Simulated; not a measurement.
# Ba3In2Cl2O5, r2SCAN: a self-consistent calculation at fixed positions

Program: an electronic-structure code (development build), plane waves with its own PAW datasets. The cell is a known structure type with other elements put in, at an estimated volume. It was generated, and needn't be a real material.

## Input

Lengths are in Å, energies in eV and positions fractional. Keys for the starting density, mixing and convergence are left out.

```yaml
crystal:
  lattice:
    - [0.0, 4.199857, 0.0]
    - [4.199857, 0.0, 0.0]
    - [2.099929, 2.099929, -12.761264]
  atoms:
    - { symbol: Ba, position: [0.5, 0.5, 0.0] }
    - { symbol: Ba, position: [0.3448, 0.3448, 0.3104] }
    - { symbol: Ba, position: [0.6552, 0.6552, 0.6896] }
    - { symbol: In, position: [0.0794, 0.0794, 0.8412] }
    - { symbol: In, position: [0.9206, 0.9206, 0.1588] }
    - { symbol: Cl, position: [0.2048, 0.2048, 0.5904] }
    - { symbol: Cl, position: [0.7952, 0.7952, 0.4096] }
    - { symbol: O, position: [0.5896, 0.0896, 0.8208] }
    - { symbol: O, position: [0.0896, 0.5896, 0.8208] }
    - { symbol: O, position: [0.4104, 0.9104, 0.1792] }
    - { symbol: O, position: [0.9104, 0.4104, 0.1792] }
    - { symbol: O, position: [0.0, 0.0, 0.0] }
kpoints:
  mp_grid: { grid: [4, 4, 2], shift: [0.0, 0.0, 0.0] }
magnetization:
  spin_polarized: false
scf:
  occupations: { method: fermi_dirac, width: 0.033 }
  lower_state_search: "off"
hamiltonian:
  pseudopotentials: { kind: paw }
  xc: r2scan
basis:
  ecutwfc: 500
```

## Result

- Free energy: -34144.0608 eV per cell, -2845.3384 eV per atom (its zero depends on the PAW datasets)
- Energy extrapolated to zero smearing: -34144.0608 eV per cell
- Valence electrons: 100
- k-points at the start of the run: 14
- Spin: not polarised

Electrons near each atom are the smooth valence density's integral over a sphere (radii in Å: Ba 1.40, In 1.40, Cl 1.28, O 0.95). The spheres may overlap, only waves up to 11 Å⁻¹ are summed, and the values aren't ionic charges.

| Atom | Electrons |
|---|---|
| Ba 1 | 7.33 |
| Ba 2 | 7.40 |
| Ba 3 | 7.40 |
| In 4 | 11.79 |
| In 5 | 11.79 |
| Cl 6 | 6.25 |
| Cl 7 | 6.25 |
| O 8 | 5.72 |
| O 9 | 5.72 |
| O 10 | 5.72 |
| O 11 | 5.72 |
| O 12 | 5.76 |

Long-wave Fourier components of the smooth valence density, as its integral over the cell times exp(-iG·r), in electrons:

| h k l | d, Å | Re | Im |
|---|---|---|---|
| 0 0 1 | 12.761 | 20.7 | 0.00 |
| 0 0 2 | 6.381 | -16.2 | 0.00 |
| 0 0 3 | 4.254 | -17.3 | 0.00 |
| 0 1 0 | 4.144 | 13.0 | 0.00 |
| 0 1 1 | 4.144 | 13.0 | 0.00 |
| 1 0 0 | 4.144 | 13.0 | 0.00 |
| 1 0 1 | 4.144 | 13.0 | 0.00 |
| 0 1 2 | 3.766 | 4.23 | 0.00 |
| 0 1 -1 | 3.766 | 4.23 | 0.00 |
| 1 0 2 | 3.766 | 4.23 | 0.00 |
| 1 0 -1 | 3.766 | 4.23 | 0.00 |
| 0 1 3 | 3.243 | -5.25 | 0.00 |
| 0 1 -2 | 3.243 | -5.25 | 0.00 |
| 1 0 3 | 3.243 | -5.25 | 0.00 |

This state isn't known to be the ground state.
